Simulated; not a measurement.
# K2Ti2Sb2, PBEsol: a self-consistent calculation at fixed positions

Program: an electronic-structure code (development build), plane waves with its own PAW datasets. The cell is a known structure type with other elements put in, at an estimated volume. It was generated, and needn't be a real material.

## Input

Lengths are in Å, energies in eV and positions fractional. Keys for the starting density, mixing and convergence are left out.

```yaml
crystal:
  lattice:
    - [4.531832, 0.0, 0.0]
    - [-2.265916, 3.924686, 0.0]
    - [0.0, 0.0, 10.481109]
  atoms:
    - { symbol: K, position: [0.0, 0.0, 0.0] }
    - { symbol: K, position: [0.0, 0.0, 0.5] }
    - { symbol: Ti, position: [0.3333, 0.6667, 0.75], spin: 1, spin_axis: [0.76977, 0.14365, 0.62195] }
    - { symbol: Ti, position: [0.6666, 0.3333, 0.25], spin: 1, spin_axis: [-0.0597, 0.92139, -0.38402] }
    - { symbol: Sb, position: [0.3333, 0.6667, 0.25] }
    - { symbol: Sb, position: [0.6666, 0.3333, 0.75] }
kpoints:
  mp_grid: { grid: [5, 5, 2], shift: [0.0, 0.0, 0.0] }
magnetization:
  noncollinear: true
  spin_orbit: false
scf:
  occupations: { method: fermi_dirac, width: 0.0136 }
hamiltonian:
  pseudopotentials: { kind: paw }
  xc: pbesol
basis:
  ecutwfc: 420
```

## Result

- Free energy: -20795.0914 eV per cell, -3465.8486 eV per atom (its zero depends on the PAW datasets)
- Energy extrapolated to zero smearing: -20795.0879 eV per cell
- Valence electrons: 72
- k-points at the start of the run: 18
- Spin: spinor wavefunctions
- Total spin moment of the cell: about (0.8, 1.2, 0.3) μB

Electrons near each atom are the smooth valence density's integral over a sphere (radii in Å: K 1.40, Ti 1.40, Sb 1.40). The spheres may overlap, only waves up to 11 Å⁻¹ are summed, and the values aren't ionic charges. The spin moments are the program's own, under a smooth weight round each atom that overlaps its neighbours', so an atom can show some of a neighbour's spin and they needn't add up to the total.

| Atom | Electrons | Spin moment (x, y, z), μB |
|---|---|---|
| K 1 | 7.85 | 0.01, 0.01, 0.00 |
| K 2 | 7.85 | 0.01, 0.01, 0.00 |
| Ti 3 | 10.88 | 0.89, -0.21, 0.85 |
| Ti 4 | 10.88 | -0.38, 0.98, -0.68 |
| Sb 5 | 13.39 | 0.01, -0.02, 0.01 |
| Sb 6 | 13.39 | -0.02, 0.01, -0.02 |

Long-wave Fourier components of the smooth valence density, as its integral over the cell times exp(-iG·r), in electrons:

| h k l | d, Å | Re | Im |
|---|---|---|---|
| 0 0 2 | 5.241 | -30.4 | 0.00 |
| 0 1 0 | 3.925 | -7.22 | 0.00 |
| 1 0 0 | 3.925 | -7.23 | -0.01 |
| 1 -1 0 | 3.925 | -7.23 | -0.01 |
| 0 1 1 | 3.675 | 3.51 | 0.00 |
| 0 1 -1 | 3.675 | -3.51 | 0.00 |
| 1 0 1 | 3.675 | -3.51 | 0.00 |
| 1 0 -1 | 3.675 | 3.51 | 0.00 |
| 1 -1 1 | 3.675 | 3.51 | 0.00 |
| 1 -1 -1 | 3.675 | -3.51 | 0.00 |
| 0 1 2 | 3.141 | 27.3 | 0.00 |
| 0 1 -2 | 3.141 | 27.3 | 0.00 |
| 1 0 2 | 3.141 | 27.3 | 0.01 |
| 1 0 -2 | 3.141 | 27.3 | 0.01 |

This state isn't known to be the ground state.
